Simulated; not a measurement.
# SnOTb3, r2SCAN: a self-consistent calculation at fixed positions

Program: an electronic-structure code (development build), plane waves with its own PAW datasets. The cell is a known structure type with other elements put in, then strained and with its atoms displaced. It was generated, and needn't be a real material.

## Input

Lengths are in Å, energies in eV and positions fractional. Keys for the starting density, mixing and convergence are left out.

```yaml
crystal:
  lattice:
    - [4.959655, 0.086416, -0.099043]
    - [0.086416, 4.973496, -0.043097]
    - [-0.099043, -0.043097, 4.855907]
  atoms:
    - { symbol: Sn, position: [0.986179, 0.005577, 0.014722] }
    - { symbol: O, position: [0.511006, 0.510862, 0.528725] }
    - { symbol: Tb, position: [0.986125, 0.475825, 0.511961], spin: 6.0 }
    - { symbol: Tb, position: [0.52, 0.004042, 0.517308], spin: 6.0 }
    - { symbol: Tb, position: [0.501034, 0.492593, 0.982239], spin: 6.0 }
kpoints:
  mp_grid: { grid: [4, 4, 4], shift: [0.0, 0.5, 0.0] }
magnetization:
  spin_polarized: true
scf:
  occupations: { method: fermi_dirac }
hamiltonian:
  pseudopotentials: { kind: paw }
  xc: r2scan
basis:
  ecutwfc: 500
```

## Result

- Free energy: -36483.0915 eV per cell, -7296.6183 eV per atom (its zero depends on the PAW datasets)
- Energy extrapolated to zero smearing: -36482.9597 eV per cell
- Valence electrons: 77
- k-points at the start of the run: 32
- Spin: collinear
- Total spin moment of the cell: about 19.3 μB

Electrons near each atom are the smooth valence density's integral over a sphere (radii in Å: Sn 1.40, O 0.95, Tb 1.40). The spheres may overlap, only waves up to 11 Å⁻¹ are summed, and the values aren't ionic charges. The spin moments are the program's own, from other spheres that don't overlap.

| Atom | Electrons | Spin moment, μB |
|---|---|---|
| Sn 1 | 12.28 | -0.14 |
| O 2 | 5.72 | -0.01 |
| Tb 3 | 16.79 | 5.92 |
| Tb 4 | 16.78 | 5.97 |
| Tb 5 | 16.84 | 5.87 |

Long-wave Fourier components of the smooth valence density, as its integral over the cell times exp(-iG·r), in electrons:

| h k l | d, Å | Re | Im |
|---|---|---|---|
| 0 1 0 | 4.971 | -9.17 | -3.49 |
| 1 0 0 | 4.954 | -9.32 | 4.73 |
| 0 0 1 | 4.853 | -9.22 | 4.43 |
| 1 1 0 | 3.571 | 1.73 | -0.80 |
| 1 0 -1 | 3.538 | 1.34 | 1.43 |
| 0 1 -1 | 3.501 | 0.95 | 3.76 |
| 1 -1 0 | 3.450 | 1.29 | 2.53 |
| 0 1 1 | 3.444 | 1.30 | -1.70 |
| 1 0 1 | 3.400 | 0.83 | -5.67 |
| 1 1 -1 | 2.933 | 36.8 | 3.17 |
| 1 -1 -1 | 2.834 | 36.1 | -0.75 |
| 1 1 1 | 2.822 | 35.7 | 1.69 |
| 1 -1 1 | 2.791 | 35.5 | -2.11 |
| 0 2 0 | 2.485 | 39.5 | 2.34 |

This state isn't known to be the ground state. An open f shell has many self-consistent states, and a run often ends in a higher one.
